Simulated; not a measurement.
# Gd6S6I6, PBE: a self-consistent calculation at fixed positions

Program: an electronic-structure code (development build), plane waves with its own PAW datasets. The cell is disordered. It was generated, and needn't be a real material.

## Input

Lengths are in Å, energies in eV and positions fractional. Keys for the starting density, mixing and convergence are left out.

```yaml
crystal:
  lattice:
    - [9.601562, 0.205079, 0.502631]
    - [1.087547, 9.567195, -1.60329]
    - [-0.689403, 0.71937, 9.311769]
  atoms:
    - { symbol: Gd, position: [0.841686, 0.475081, 0.295823] }
    - { symbol: Gd, position: [0.730278, 0.952033, 0.839307] }
    - { symbol: Gd, position: [0.125087, 0.099876, 0.735584] }
    - { symbol: Gd, position: [0.116476, 0.512624, 0.947828] }
    - { symbol: Gd, position: [0.515305, 0.65722, 0.032531] }
    - { symbol: Gd, position: [0.277926, 0.967637, 0.31141] }
    - { symbol: S, position: [0.374123, 0.190715, 0.02112] }
    - { symbol: S, position: [0.663726, 0.848906, 0.436757] }
    - { symbol: S, position: [0.001339, 0.152064, 0.105074] }
    - { symbol: S, position: [0.613419, 0.073698, 0.205905] }
    - { symbol: S, position: [0.403388, 0.296176, 0.621669] }
    - { symbol: S, position: [0.283807, 0.737722, 0.729887] }
    - { symbol: I, position: [0.907659, 0.864296, 0.20354] }
    - { symbol: I, position: [0.447175, 0.61689, 0.434412] }
    - { symbol: I, position: [0.777591, 0.33169, 0.908088] }
    - { symbol: I, position: [0.721012, 0.580671, 0.677094] }
    - { symbol: I, position: [0.240872, 0.365739, 0.310564] }
    - { symbol: I, position: [0.991636, 0.764485, 0.547606] }
kpoints:
  mp_grid: { grid: [2, 2, 2], shift: [0.0, 0.0, 0.0] }
magnetization:
  spin_polarized: false
scf:
  occupations: { method: fermi_dirac }
  lower_state_search: "off"
hamiltonian:
  pseudopotentials: { kind: paw }
  xc: pbe
basis:
  ecutwfc: 420
```

## Result

- Free energy: -106439.9463 eV per cell, -5913.3304 eV per atom (its zero depends on the PAW datasets)
- Energy extrapolated to zero smearing: -106436.9263 eV per cell
- Valence electrons: 246
- k-points at the start of the run: 8
- Spin: not polarised

Electrons near each atom are the smooth valence density's integral over a sphere (radii in Å: Gd 1.40, S 1.32, I 1.40). The spheres may overlap, only waves up to 11 Å⁻¹ are summed, and the values aren't ionic charges.

| Atom | Electrons |
|---|---|
| Gd 1 | 15.67 |
| Gd 2 | 15.66 |
| Gd 3 | 15.66 |
| Gd 4 | 15.67 |
| Gd 5 | 15.69 |
| Gd 6 | 15.64 |
| S 7 | 4.90 |
| S 8 | 4.90 |
| S 9 | 4.98 |
| S 10 | 4.87 |
| S 11 | 4.88 |
| S 12 | 4.97 |
| I 13 | 14.97 |
| I 14 | 14.94 |
| I 15 | 15.02 |
| I 16 | 15.04 |
| I 17 | 14.95 |
| I 18 | 14.99 |

Long-wave Fourier components of the smooth valence density, as the integral over the cell of the density times exp(-iG·r), in electrons:

| h k l | d, Å | Re | Im |
|---|---|---|---|
| 0 1 0 | 9.643 | -17.4 | 24.2 |
| 1 0 0 | 9.543 | 15.2 | 8.33 |
| 0 0 1 | 9.321 | 4.94 | -9.78 |
| 1 1 0 | 7.240 | -7.38 | -16.5 |
| 0 1 -1 | 7.043 | -1.39 | -26.0 |
| 1 0 -1 | 6.695 | 21.3 | 11.8 |
| 1 0 1 | 6.641 | -15.0 | 21.0 |
| 0 1 1 | 6.406 | 4.54 | -21.6 |
| 1 -1 0 | 6.403 | 30.4 | 0.07 |
| 1 1 -1 | 5.944 | -1.85 | -7.97 |
| 1 1 1 | 5.516 | 4.06 | 11.4 |
| 1 -1 1 | 5.425 | -21.8 | 31.7 |
| 1 -1 -1 | 5.142 | -20.6 | 28.9 |
| 0 2 0 | 4.822 | 22.8 | 0.58 |

This state isn't known to be the ground state. Spin polarisation was switched off, and a magnetic state may lie much lower.
